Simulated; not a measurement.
# ZnC2H2, a composed functional: a self-consistent calculation at fixed positions

Program: an electronic-structure code (development build), plane waves with its own PAW datasets. The cell is a known structure type with other elements put in, then strained and with its atoms displaced. It was generated, and needn't be a real material.

## Input

Lengths are in Å, energies in eV and positions fractional. Keys for the starting density, mixing and convergence are left out.

```yaml
crystal:
  lattice:
    - [1.550202, 2.626122, 0.003157]
    - [-3.046136, -0.031337, -0.02933]
    - [0.044418, -0.020123, 4.528764]
  atoms:
    - { symbol: Zn, position: [0.014836, 0.009136, 0.997912] }
    - { symbol: C, position: [0.679935, 0.340239, 0.222115] }
    - { symbol: C, position: [0.326776, 0.65842, 0.783723] }
    - { symbol: H, position: [0.654317, 0.331747, 0.402304] }
    - { symbol: H, position: [0.338619, 0.670603, 0.584257] }
kpoints:
  mp_grid: { grid: [7, 7, 4], shift: [0.0, 0.5, 0.5] }
magnetization:
  spin_polarized: false
scf:
  occupations: { method: fermi_dirac }
  lower_state_search: "off"
hamiltonian:
  pseudopotentials: { kind: paw }
  xc: { exchange: r2scan, correlation: pbesol }
basis:
  ecutwfc: 500
```

## Result

- Free energy: -3858.2468 eV per cell, -771.6494 eV per atom (its zero depends on the PAW datasets)
- Energy extrapolated to zero smearing: -3858.2254 eV per cell
- Valence electrons: 22
- k-points at the start of the run: 98
- Spin: not polarised

Electrons near each atom are the smooth valence density's integral over a sphere (radii in Å: Zn 1.40, C 1.06, H 0.66). The spheres may overlap, only waves up to 11 Å⁻¹ are summed, and the values aren't ionic charges.

| Atom | Electrons |
|---|---|
| Zn 1 | 12.53 |
| C 2 | 4.14 |
| C 3 | 4.08 |
| H 4 | 1.32 |
| H 5 | 1.16 |

Long-wave Fourier components of the smooth valence density, as its integral over the cell times exp(-iG·r), in electrons:

| h k l | d, Å | Re | Im |
|---|---|---|---|
| 0 0 1 | 4.528 | 9.93 | 0.04 |
| 1 -1 0 | 2.655 | 5.13 | -0.26 |
| 1 0 0 | 2.610 | 5.25 | -0.68 |
| 0 1 0 | 2.607 | 4.95 | -0.47 |
| 1 -1 1 | 2.303 | 3.82 | -0.01 |
| 0 1 -1 | 2.280 | 10.3 | -0.49 |
| 1 -1 -1 | 2.278 | 10.3 | -0.37 |
| 1 0 -1 | 2.270 | 3.81 | -0.76 |
| 0 0 2 | 2.264 | 4.58 | 0.33 |
| 1 0 1 | 2.252 | 10.4 | -0.60 |
| 0 1 1 | 2.239 | 3.87 | -0.25 |
| 1 -1 2 | 1.733 | 6.31 | 0.00 |
| 0 1 -2 | 1.728 | 5.92 | -0.32 |
| 1 0 -2 | 1.718 | 6.04 | -0.67 |

This state isn't known to be the ground state.
